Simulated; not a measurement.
# BiSe2, a composed functional: a self-consistent calculation at fixed positions

Program: an electronic-structure code (development build), plane waves with its own PAW datasets. The cell is a crystal's, with a point defect. It was generated, and needn't be a real material.

## Input

Lengths are in Å, energies in eV and positions fractional. Keys for the starting density, mixing and convergence are left out.

```yaml
crystal:
  lattice:
    - [1.162028, -3.873131, 0.039742]
    - [0.007519, 2.161063, -3.687688]
    - [5.583265, 3.916027, -0.028262]
  atoms:
    - { symbol: Bi, position: [0.542191, 0.533864, 0.497738] }
    - { symbol: Se, position: [0.262243, 0.771084, 0.772451] }
    - { symbol: Se, position: [0.758601, 0.250772, 0.227818] }
kpoints:
  mp_grid: { grid: [3, 3, 2], shift: [0, 0, 0] }
magnetization:
  spin_polarized: false
scf:
  occupations: { method: fermi_dirac }
hamiltonian:
  pseudopotentials: { kind: paw }
  xc:
    exchange: pbe
    correlation: pbe
    exx: { coeff: 0.156, omega: 0.292 }
basis:
  ecutwfc: 420
```

## Result

The hybrid ran on the mesh above. Its free energy and density were then corrected to a 5×5×3 mesh, by adding the change that a PBE run showed between the two meshes.

- Free energy: -23338.9309 eV per cell, -7779.6436 eV per atom (its zero depends on the PAW datasets)
- Valence electrons: 47
- k-points at the start of the run: 10
- Spin: not polarised

Electrons near each atom are the smooth valence density's integral over a sphere (radii in Å: Bi 1.40, Se 1.40). The spheres may overlap, only waves up to 11 Å⁻¹ are summed, and the values aren't ionic charges.

| Atom | Electrons |
|---|---|
| Bi 1 | 12.59 |
| Se 2 | 14.81 |
| Se 3 | 14.80 |

Long-wave Fourier components of the smooth valence density, as its integral over the cell times exp(-iG·r), in electrons:

| h k l | d, Å | Re | Im |
|---|---|---|---|
| 0 0 1 | 6.379 | -8.49 | -0.17 |
| 0 1 0 | 3.667 | -7.61 | 1.85 |
| 1 -1 -1 | 3.526 | -13.6 | 0.58 |
| 1 0 0 | 3.446 | -8.85 | 2.31 |
| 0 1 1 | 3.442 | -14.3 | -0.16 |
| 1 -1 0 | 3.354 | -14.4 | -0.53 |
| 1 0 -1 | 3.329 | -14.5 | -0.91 |
| 0 0 2 | 3.189 | -13.4 | 0.28 |
| 0 1 -1 | 2.968 | 29.0 | -3.20 |
| 1 -1 -2 | 2.874 | 27.4 | -0.51 |
| 1 0 1 | 2.803 | 27.5 | -3.16 |
| 0 1 2 | 2.639 | -13.2 | 1.69 |
| 1 0 -2 | 2.622 | -11.6 | 2.26 |
| 1 -1 1 | 2.612 | -8.29 | 0.25 |

This state isn't known to be the ground state.
